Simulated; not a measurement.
# Ir2Eu3Ga6, LDA +U: a self-consistent calculation at fixed positions

Program: an electronic-structure code (development build), plane waves with its own PAW datasets. The cell is a crystal's, with a point defect. It was generated, and needn't be a real material.

## Input

Lengths are in Å, energies in eV and positions fractional. Keys for the starting density, mixing and convergence are left out.

```yaml
crystal:
  lattice:
    - [5.797854, 0.111784, -0.06364]
    - [-2.802119, 4.963531, 0.132322]
    - [-0.097403, 0.177617, 8.479333]
  atoms:
    - { symbol: Ir, position: [0.978727, 0.985812, 0.003173], spin: 1.0 }
    - { symbol: Ir, position: [0.979476, 0.994718, 0.498266], spin: 1.0 }
    - { symbol: Eu, position: [0.673716, 0.352747, 0.543562], spin: 7.0 }
    - { symbol: Eu, position: [0.665131, 0.32975, 0.942996], spin: 7.0 }
    - { symbol: Eu, position: [0.314034, 0.667637, 0.46519], spin: 7.0 }
    - { symbol: Ga, position: [0.314483, 0.14466, 0.247032] }
    - { symbol: Ga, position: [0.141647, 0.29789, 0.764629] }
    - { symbol: Ga, position: [0.8385, 0.164826, 0.261562] }
    - { symbol: Ga, position: [0.686023, 0.845605, 0.746161] }
    - { symbol: Ga, position: [0.856207, 0.676209, 0.243361] }
    - { symbol: Ga, position: [0.141562, 0.847879, 0.748417] }
kpoints:
  mp_grid: { grid: [4, 4, 2], shift: [0.5, 0.5, 0.5] }
magnetization:
  spin_polarized: true
scf:
  occupations: { method: fermi_dirac }
  lower_state_search: "off"
hamiltonian:
  pseudopotentials: { kind: paw }
  xc: lda
  hubbard:
    projectors: atomic
    sites:
      - { species: Eu, l: f, u: 5.53, j: 0.91 }
      - { species: Ir, l: d, u: 3.5, j: 0.68 }
basis:
  ecutwfc: 420
```

## Result

- Free energy: -71266.5079 eV per cell, -6478.7734 eV per atom (its zero depends on the PAW datasets)
- Energy extrapolated to zero smearing: -71266.4081 eV per cell
- Valence electrons: 163
- k-points at the start of the run: 16
- Spin: collinear
- Total spin moment of the cell: about 21.3 μB

Electrons near each atom are the smooth valence density's integral over a sphere (radii in Å: Ir 1.40, Eu 1.40, Ga 1.40). The spheres may overlap, only waves up to 11 Å⁻¹ are summed, and the values aren't ionic charges. The spin moments are the program's own, from other spheres that don't overlap.

| Atom | Electrons | Spin moment, μB |
|---|---|---|
| Ir 1 | 16.03 | -0.04 |
| Ir 2 | 16.08 | -0.05 |
| Eu 3 | 14.95 | 6.85 |
| Eu 4 | 14.89 | 6.87 |
| Eu 5 | 14.95 | 6.86 |
| Ga 6 | 11.99 | 0.00 |
| Ga 7 | 12.14 | 0.00 |
| Ga 8 | 12.08 | 0.00 |
| Ga 9 | 12.14 | 0.00 |
| Ga 10 | 12.09 | 0.00 |
| Ga 11 | 12.15 | 0.00 |

Long-wave Fourier components of the smooth valence density, as its integral over the cell times exp(-iG·r), in electrons:

| h k l | d, Å | Re | Im |
|---|---|---|---|
| 0 0 1 | 8.472 | -15.0 | 5.80 |
| 1 0 0 | 5.104 | 27.7 | 15.8 |
| 0 1 0 | 5.013 | 23.8 | -9.85 |
| 1 -1 0 | 4.933 | 21.2 | -12.9 |
| 0 1 1 | 4.396 | 0.16 | -12.3 |
| 1 0 1 | 4.372 | 10.0 | 7.39 |
| 1 0 -1 | 4.371 | -0.39 | 11.2 |
| 1 -1 -1 | 4.340 | 15.9 | -11.7 |
| 0 1 -1 | 4.238 | 13.1 | -9.35 |
| 0 0 2 | 4.236 | -5.89 | 8.11 |
| 1 -1 1 | 4.190 | -0.54 | -8.41 |
| 0 1 2 | 3.304 | -4.90 | -6.47 |
| 1 -1 -2 | 3.280 | 1.97 | 0.59 |
| 1 0 2 | 3.260 | -1.84 | 6.66 |

This state isn't known to be the ground state.
